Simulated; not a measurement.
# Na9F, r2SCAN: a self-consistent calculation at fixed positions

Program: an electronic-structure code (development build), plane waves with its own PAW datasets. The system is an isolated atom, molecule or cluster in a periodic box.

## Input

Lengths are in Å, energies in eV and positions fractional. Keys for the starting density, mixing and convergence are left out.

```yaml
crystal:
  lattice:
    - [14.785506, 0.0, 0.0]
    - [0.0, 14.696749, 0.0]
    - [0.0, 0.0, 14.436442]
  atoms:
    - { symbol: Na, position: [0.534924649, 0.516002809, 0.448526369] }
    - { symbol: Na, position: [0.405227453, 0.66971137, 0.545671155] }
    - { symbol: Na, position: [0.555328072, 0.561038179, 0.663755855] }
    - { symbol: Na, position: [0.657448501, 0.37158638, 0.364519543] }
    - { symbol: Na, position: [0.45406786, 0.33028863, 0.390006082] }
    - { symbol: Na, position: [0.462630435, 0.377008961, 0.605183336] }
    - { symbol: F, position: [0.421236453, 0.474597668, 0.359905745] }
    - { symbol: Na, position: [0.394912124, 0.618596955, 0.336244145] }
    - { symbol: Na, position: [0.671694078, 0.413601305, 0.57250917] }
    - { symbol: Na, position: [0.328305922, 0.485355588, 0.473827018] }
kpoints:
  mp_grid: { grid: [1, 1, 1], shift: [0.0, 0.0, 0.0] }
magnetization:
  spin_polarized: false
scf:
  occupations: { method: fermi_dirac }
  lower_state_search: "off"
hamiltonian:
  pseudopotentials: { kind: paw }
  xc: r2scan
basis:
  ecutwfc: 500
```

## Result

- Free energy: -14204.6244 eV per cell, -1420.4624 eV per atom (its zero depends on the PAW datasets)
- Energy extrapolated to zero smearing: -14204.6071 eV per cell
- Valence electrons: 88
- k-points at the start of the run: 1
- Spin: not polarised

Electrons near each atom are the smooth valence density's integral over a sphere (radii in Å: Na 1.40, F 0.96). The spheres may overlap, only waves up to 11 Å⁻¹ are summed, and the values aren't ionic charges.

| Atom | Electrons |
|---|---|
| Na 1 | 8.35 |
| Na 2 | 8.25 |
| Na 3 | 8.26 |
| Na 4 | 8.25 |
| Na 5 | 8.28 |
| Na 6 | 8.27 |
| F 7 | 6.74 |
| Na 8 | 8.28 |
| Na 9 | 8.24 |
| Na 10 | 8.34 |

Long-wave Fourier components of the smooth valence density, as its integral over the cell times exp(-iG·r), in electrons:

| h k l | d, Å | Re | Im |
|---|---|---|---|
| 1 0 0 | 14.786 | -67.6 | -5.87 |
| 0 1 0 | 14.697 | -67.6 | -8.84 |
| 0 0 1 | 14.436 | -66.7 | -10.0 |
| 1 1 0 | 10.423 | 62.2 | 8.88 |
| 1 -1 0 | 10.423 | 40.7 | -1.79 |
| 1 0 1 | 10.329 | 43.5 | 12.3 |
| 1 0 -1 | 10.329 | 57.5 | -1.21 |
| 0 1 1 | 10.299 | 46.9 | 14.2 |
| 0 1 -1 | 10.299 | 55.6 | 0.55 |
| 1 1 1 | 8.451 | -35.9 | -16.4 |
| 1 1 -1 | 8.451 | -56.8 | 0.40 |
| 1 -1 1 | 8.451 | -26.7 | 0.41 |
| 1 -1 -1 | 8.451 | -33.6 | 1.75 |
| 2 0 0 | 7.393 | 24.9 | 13.1 |

This state isn't known to be the ground state.
